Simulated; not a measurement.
# Ni2CeGe2, r2SCAN +U: a self-consistent calculation at fixed positions

Program: an electronic-structure code (development build), plane waves with its own PAW datasets. The cell is a known structure type with other elements put in, then strained and with its atoms displaced. It was generated, and needn't be a real material.

## Input

Lengths are in Å, energies in eV and positions fractional. Keys for the starting density, mixing and convergence are left out.

```yaml
crystal:
  lattice:
    - [-0.024319, 4.088774, -0.057929]
    - [4.158093, -0.024319, 0.003184]
    - [2.063108, 2.100978, -4.874885]
  atoms:
    - { symbol: Ni, position: [0.807071, 0.246186, 0.489058] }
    - { symbol: Ni, position: [0.256277, 0.830951, 0.469639] }
    - { symbol: Ce, position: [0.00389, 0.02351, 0.994062] }
    - { symbol: Ge, position: [0.382392, 0.388579, 0.239148] }
    - { symbol: Ge, position: [0.60193, 0.611086, 0.730529] }
kpoints:
  mp_grid: { grid: [5, 5, 4], shift: [0.0, 0.0, 0.0] }
magnetization:
  spin_polarized: false
scf:
  occupations: { method: tetrahedron }
hamiltonian:
  pseudopotentials: { kind: paw }
  xc: r2scan
  hubbard:
    projectors: all-electron-ortho-atomic
    sites:
      - { species: Ce, l: f, u: 5.92, j: 0.74 }
      - { species: Ni, l: d, u: 5.98, j: 0.67 }
basis:
  ecutwfc: 500
```

## Result

- Free energy: -26882.0785 eV per cell, -5376.4157 eV per atom (its zero depends on the PAW datasets)
- Valence electrons: 76
- k-points at the start of the run: 51
- Spin: not polarised

Electrons near each atom are the smooth valence density's integral over a sphere (radii in Å: Ni 1.38, Ce 1.40, Ge 1.40). The spheres may overlap, only waves up to 11 Å⁻¹ are summed, and the values aren't ionic charges.

| Atom | Electrons |
|---|---|
| Ni 1 | 18.05 |
| Ni 2 | 18.05 |
| Ce 3 | 9.27 |
| Ge 4 | 13.52 |
| Ge 5 | 13.27 |

Eigenvalues of the Hubbard occupation matrices (for one spin):

- Ni 1 3d: 0.89 0.90 0.91 0.92 0.93
- Ni 2 3d: 0.89 0.90 0.90 0.92 0.93
- Ce 3 4f: 0.01 0.01 0.01 0.02 0.02 0.02 0.29

Long-wave Fourier components of the smooth valence density, as its integral over the cell times exp(-iG·r), in electrons:

| h k l | d, Å | Re | Im |
|---|---|---|---|
| 0 0 1 | 4.846 | -24.6 | -3.94 |
| 0 1 0 | 3.823 | -2.76 | -2.88 |
| 0 1 1 | 3.819 | -13.5 | -1.32 |
| 1 0 1 | 3.805 | -13.7 | -1.40 |
| 1 0 0 | 3.728 | -5.89 | -1.92 |
| 1 -1 0 | 2.932 | -1.50 | 0.37 |
| 1 1 1 | 2.898 | -3.32 | 10.5 |
| 1 0 2 | 2.570 | 24.0 | 3.96 |
| 0 1 -1 | 2.553 | 7.10 | 1.30 |
| 0 1 2 | 2.550 | 20.5 | 2.50 |
| 1 -1 1 | 2.533 | 24.2 | 4.23 |
| 1 1 2 | 2.508 | 23.5 | -5.81 |
| 1 0 -1 | 2.500 | 12.0 | 0.10 |
| 1 -1 -1 | 2.485 | 25.7 | -1.74 |

This state isn't known to be the ground state.
